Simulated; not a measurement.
# Tl2Y4K2O6, BLYP: a self-consistent calculation at fixed positions

Program: an electronic-structure code (development build), plane waves with its own PAW datasets. The cell is a known structure type with other elements put in, at an estimated volume. It was generated, and needn't be a real material.

## Input

Lengths are in Å, energies in eV and positions fractional. Keys for the starting density, mixing and convergence are left out.

```yaml
crystal:
  lattice:
    - [4.00289, 0.0, 0.0]
    - [-2.001445, 3.466606, 0.0]
    - [0.0, 0.0, 19.203475]
  atoms:
    - { symbol: Tl, position: [0.66667, 0.33333, 0.75] }
    - { symbol: Tl, position: [0.33333, 0.66667, 0.25] }
    - { symbol: "Y", position: [0.33333, 0.66667, 0.60842] }
    - { symbol: "Y", position: [0.66667, 0.33333, 0.10842] }
    - { symbol: "Y", position: [0.33333, 0.66667, 0.89158] }
    - { symbol: "Y", position: [0.66667, 0.33333, 0.39158] }
    - { symbol: K, position: [0.0, 0.0, 0.5] }
    - { symbol: K, position: [0.0, 0.0, 0.0] }
    - { symbol: O, position: [0.66667, 0.33333, 0.6353] }
    - { symbol: O, position: [0.33333, 0.66667, 0.1353] }
    - { symbol: O, position: [0.66667, 0.33333, 0.8647] }
    - { symbol: O, position: [0.33333, 0.66667, 0.3647] }
    - { symbol: O, position: [0.33333, 0.66667, 0.75] }
    - { symbol: O, position: [0.66667, 0.33333, 0.25] }
kpoints:
  mp_grid: { grid: [5, 5, 1], shift: [0.0, 0.0, 0.5] }
magnetization:
  spin_polarized: false
scf:
  occupations: { method: fermi_dirac, width: 0.0131 }
  lower_state_search: "off"
hamiltonian:
  pseudopotentials: { kind: paw }
  xc: blyp
basis:
  ecutwfc: 420
```

## Result

- Free energy: -44891.5940 eV per cell, -3206.5424 eV per atom (its zero depends on the PAW datasets)
- Energy extrapolated to zero smearing: -44891.5873 eV per cell
- Valence electrons: 124
- k-points at the start of the run: 5
- Spin: not polarised

Electrons near each atom are the smooth valence density's integral over a sphere (radii in Å: Tl 1.40, Y 1.40, K 1.40, O 0.95). The spheres may overlap, only waves up to 11 Å⁻¹ are summed, and the values aren't ionic charges.

| Atom | Electrons |
|---|---|
| Tl 1 | 11.45 |
| Tl 2 | 11.45 |
| Y 3 | 8.88 |
| Y 4 | 8.88 |
| Y 5 | 8.88 |
| Y 6 | 8.88 |
| K 7 | 8.10 |
| K 8 | 8.10 |
| O 9 | 5.65 |
| O 10 | 5.65 |
| O 11 | 5.65 |
| O 12 | 5.65 |
| O 13 | 5.58 |
| O 14 | 5.58 |

Long-wave Fourier components of the smooth valence density, as its integral over the cell times exp(-iG·r), in electrons:

| h k l | d, Å | Re | Im |
|---|---|---|---|
| 0 0 2 | 9.602 | -14.0 | 0.00 |
| 0 0 4 | 4.801 | -4.67 | 0.00 |
| 0 1 0 | 3.467 | -23.9 | 0.00 |
| 1 0 0 | 3.467 | -23.9 | 0.00 |
| 1 -1 0 | 3.467 | -23.9 | 0.00 |
| 0 1 1 | 3.412 | 4.80 | 0.00 |
| 0 1 -1 | 3.412 | -4.80 | 0.00 |
| 1 0 1 | 3.412 | -4.80 | 0.00 |
| 1 0 -1 | 3.412 | 4.80 | 0.00 |
| 1 -1 1 | 3.412 | 4.80 | 0.00 |
| 1 -1 -1 | 3.412 | -4.80 | 0.00 |
| 0 1 2 | 3.261 | 21.7 | 0.00 |
| 0 1 -2 | 3.261 | 21.7 | 0.00 |
| 1 0 2 | 3.261 | 21.7 | 0.00 |

This state isn't known to be the ground state.
